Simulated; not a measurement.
# Au2Sc2Ge2, PBE: a self-consistent calculation at fixed positions

Program: an electronic-structure code (development build), plane waves with its own PAW datasets. The cell is a crystal's, with a point defect. It was generated, and needn't be a real material.

## Input

Lengths are in Å, energies in eV and positions fractional. Keys for the starting density, mixing and convergence are left out.

```yaml
crystal:
  lattice:
    - [2.136277, 3.669729, -0.100426]
    - [-2.165621, 3.686671, -0.086241]
    - [-0.02254, -0.171252, 6.851583]
  atoms:
    - { symbol: Au, position: [0.987505, 0.981156, 0.982964] }
    - { symbol: Sc, position: [0.996523, 0.984745, 0.486014] }
    - { symbol: Ge, position: [0.335363, 0.341019, 0.291029] }
    - { symbol: Ge, position: [0.688434, 0.666426, 0.818364] }
    - { symbol: Sc, position: [0.364049, 0.355485, 0.701464] }
    - { symbol: Au, position: [0.676497, 0.67046, 0.183107] }
kpoints:
  mp_grid: { grid: [5, 5, 3], shift: [0.0, 0.5, 0.0] }
magnetization:
  spin_polarized: false
scf:
  occupations: { method: fermi_dirac }
  lower_state_search: "off"
hamiltonian:
  pseudopotentials: { kind: paw }
  xc: pbe
basis:
  ecutwfc: 420
```

## Result

- Free energy: -39160.8507 eV per cell, -6526.8084 eV per atom (its zero depends on the PAW datasets)
- Energy extrapolated to zero smearing: -39160.7987 eV per cell
- Valence electrons: 88
- k-points at the start of the run: 38
- Spin: not polarised

Electrons near each atom are the smooth valence density's integral over a sphere (radii in Å: Au 1.40, Sc 1.40, Ge 1.40). The spheres may overlap, only waves up to 11 Å⁻¹ are summed, and the values aren't ionic charges.

| Atom | Electrons |
|---|---|
| Au 1 | 17.95 |
| Sc 2 | 9.61 |
| Ge 3 | 13.18 |
| Ge 4 | 13.35 |
| Sc 5 | 9.90 |
| Au 6 | 18.12 |

Long-wave Fourier components of the smooth valence density, as the integral over the cell of the density times exp(-iG·r), in electrons:

| h k l | d, Å | Re | Im |
|---|---|---|---|
| 0 0 1 | 6.845 | 13.6 | -6.19 |
| 0 1 0 | 3.726 | -1.48 | 8.80 |
| 1 0 0 | 3.699 | 0.42 | 8.63 |
| 1 1 0 | 3.675 | 0.12 | 0.76 |
| 0 0 2 | 3.422 | -10.7 | 3.35 |
| 1 1 -1 | 3.308 | 1.54 | -15.1 |
| 0 1 -1 | 3.300 | 5.04 | 9.94 |
| 1 0 -1 | 3.298 | 6.52 | 10.1 |
| 0 1 1 | 3.246 | 2.64 | 15.6 |
| 1 0 1 | 3.213 | 2.53 | 16.0 |
| 1 1 1 | 3.172 | 1.89 | -5.32 |
| 1 1 -2 | 2.570 | 28.7 | -0.58 |
| 1 0 -2 | 2.552 | 25.3 | -4.19 |
| 0 1 -2 | 2.545 | 26.2 | -2.07 |

This state isn't known to be the ground state.
